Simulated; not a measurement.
# Rh3Sn3, PBE: a self-consistent calculation at fixed positions

Program: an electronic-structure code (development build), plane waves with its own PAW datasets. The cell is a known structure type with other elements put in, at an estimated volume. It was generated, and needn't be a real material.

## Input

Lengths are in Å, energies in eV and positions fractional. Keys for the starting density, mixing and convergence are left out.

```yaml
crystal:
  lattice:
    - [2.743567, 4.751996, 0.0]
    - [-2.743567, 4.751996, 0.0]
    - [0.0, 0.0, 4.279153]
  atoms:
    - { symbol: Rh, position: [0.5, 0.5, 0.0] }
    - { symbol: Rh, position: [0.5, 0.0, 0.0] }
    - { symbol: Rh, position: [0.0, 0.5, 0.0] }
    - { symbol: Sn, position: [0.3333, 0.3334, 0.5] }
    - { symbol: Sn, position: [0.6666, 0.6667, 0.5] }
    - { symbol: Sn, position: [0.0, 0.0, 0.0] }
kpoints:
  mp_grid: { grid: [4, 4, 4], shift: [0.0, 0.0, 0.5] }
magnetization:
  spin_polarized: false
scf:
  occupations: { method: fermi_dirac }
  lower_state_search: "off"
hamiltonian:
  pseudopotentials: { kind: paw }
  xc: pbe
basis:
  ecutwfc: 420
```

## Result

- Free energy: -37283.7115 eV per cell, -6213.9519 eV per atom (its zero depends on the PAW datasets)
- Energy extrapolated to zero smearing: -37283.6608 eV per cell
- Valence electrons: 93
- k-points at the start of the run: 14
- Spin: not polarised

Electrons near each atom are the smooth valence density's integral over a sphere (radii in Å: Rh 1.40, Sn 1.40). The spheres may overlap, only waves up to 11 Å⁻¹ are summed, and the values aren't ionic charges.

| Atom | Electrons |
|---|---|
| Rh 1 | 16.56 |
| Rh 2 | 16.56 |
| Rh 3 | 16.56 |
| Sn 4 | 12.50 |
| Sn 5 | 12.50 |
| Sn 6 | 12.29 |

Long-wave Fourier components of the smooth valence density, as the integral over the cell of the density times exp(-iG·r), in electrons:

| h k l | d, Å | Re | Im |
|---|---|---|---|
| 0 1 0 | 4.752 | -14.1 | 0.00 |
| 1 0 0 | 4.752 | -14.1 | 0.00 |
| 1 1 0 | 4.752 | -14.1 | 0.00 |
| 0 0 1 | 4.279 | 30.0 | 0.00 |
| 0 1 1 | 3.180 | 5.88 | 0.00 |
| 0 1 -1 | 3.180 | 5.88 | 0.00 |
| 1 0 1 | 3.180 | 5.88 | 0.00 |
| 1 0 -1 | 3.180 | 5.88 | 0.00 |
| 1 1 1 | 3.180 | 5.88 | 0.00 |
| 1 1 -1 | 3.180 | 5.88 | 0.00 |
| 1 -1 0 | 2.744 | 12.4 | 0.01 |
| 1 2 0 | 2.744 | 12.4 | 0.00 |
| 2 1 0 | 2.744 | 12.4 | 0.00 |
| 0 2 0 | 2.376 | 25.2 | 0.00 |

This state isn't known to be the ground state.
